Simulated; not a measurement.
# Os2Si2Th, r2SCAN: a self-consistent calculation at fixed positions

Program: an electronic-structure code (development build), plane waves with its own PAW datasets. The cell is a known structure type with other elements put in, then strained and with its atoms displaced. It was generated, and needn't be a real material.

## Input

Lengths are in Å, energies in eV and positions fractional. Keys for the starting density, mixing and convergence are left out.

```yaml
crystal:
  lattice:
    - [-0.004534, 4.088318, -0.003769]
    - [4.092559, -0.004534, 0.000635]
    - [2.043226, 2.046561, -5.062983]
  atoms:
    - { symbol: Os, position: [0.705228, 0.221947, 0.532565] }
    - { symbol: Os, position: [0.234677, 0.774478, 0.511892] }
    - { symbol: Si, position: [0.362535, 0.440303, 0.22649] }
    - { symbol: Si, position: [0.6613, 0.607624, 0.74677] }
    - { symbol: Th, position: [0.00774, 0.942205, 0.007554] }
kpoints:
  mp_grid: { grid: [5, 5, 4], shift: [0.5, 0.5, 0.0] }
magnetization:
  spin_polarized: false
scf:
  occupations: { method: fermi_dirac }
  lower_state_search: "off"
hamiltonian:
  pseudopotentials: { kind: paw }
  xc: r2scan
basis:
  ecutwfc: 500
```

## Result

- Free energy: -37320.5107 eV per cell, -7464.1021 eV per atom (its zero depends on the PAW datasets)
- Energy extrapolated to zero smearing: -37320.4658 eV per cell
- Valence electrons: 52
- k-points at the start of the run: 51
- Spin: not polarised

Electrons near each atom are the smooth valence density's integral over a sphere (radii in Å: Os 1.40, Si 1.40, Th 1.40). The spheres may overlap, only waves up to 11 Å⁻¹ are summed, and the values aren't ionic charges.

| Atom | Electrons |
|---|---|
| Os 1 | 15.19 |
| Os 2 | 15.23 |
| Si 3 | 3.92 |
| Si 4 | 4.44 |
| Th 5 | 8.64 |

Long-wave Fourier components of the smooth valence density, as its integral over the cell times exp(-iG·r), in electrons:

| h k l | d, Å | Re | Im |
|---|---|---|---|
| 0 0 1 | 5.061 | -17.7 | 3.32 |
| 0 1 0 | 3.795 | 5.87 | 2.62 |
| 0 1 1 | 3.794 | 1.21 | 2.26 |
| 1 0 1 | 3.793 | 3.17 | -0.57 |
| 1 0 0 | 3.788 | 1.53 | -0.53 |
| 1 -1 0 | 2.896 | -12.3 | -4.44 |
| 1 1 1 | 2.889 | -11.9 | -0.44 |
| 1 0 2 | 2.605 | 3.90 | -0.38 |
| 0 1 -1 | 2.604 | -0.47 | 0.40 |
| 0 1 2 | 2.603 | 4.20 | 0.64 |
| 1 0 -1 | 2.600 | 6.00 | 0.60 |
| 0 0 2 | 2.531 | 15.3 | -4.56 |
| 1 -1 1 | 2.515 | 17.3 | -0.39 |
| 1 -1 -1 | 2.512 | 15.8 | 3.79 |

This state isn't known to be the ground state.
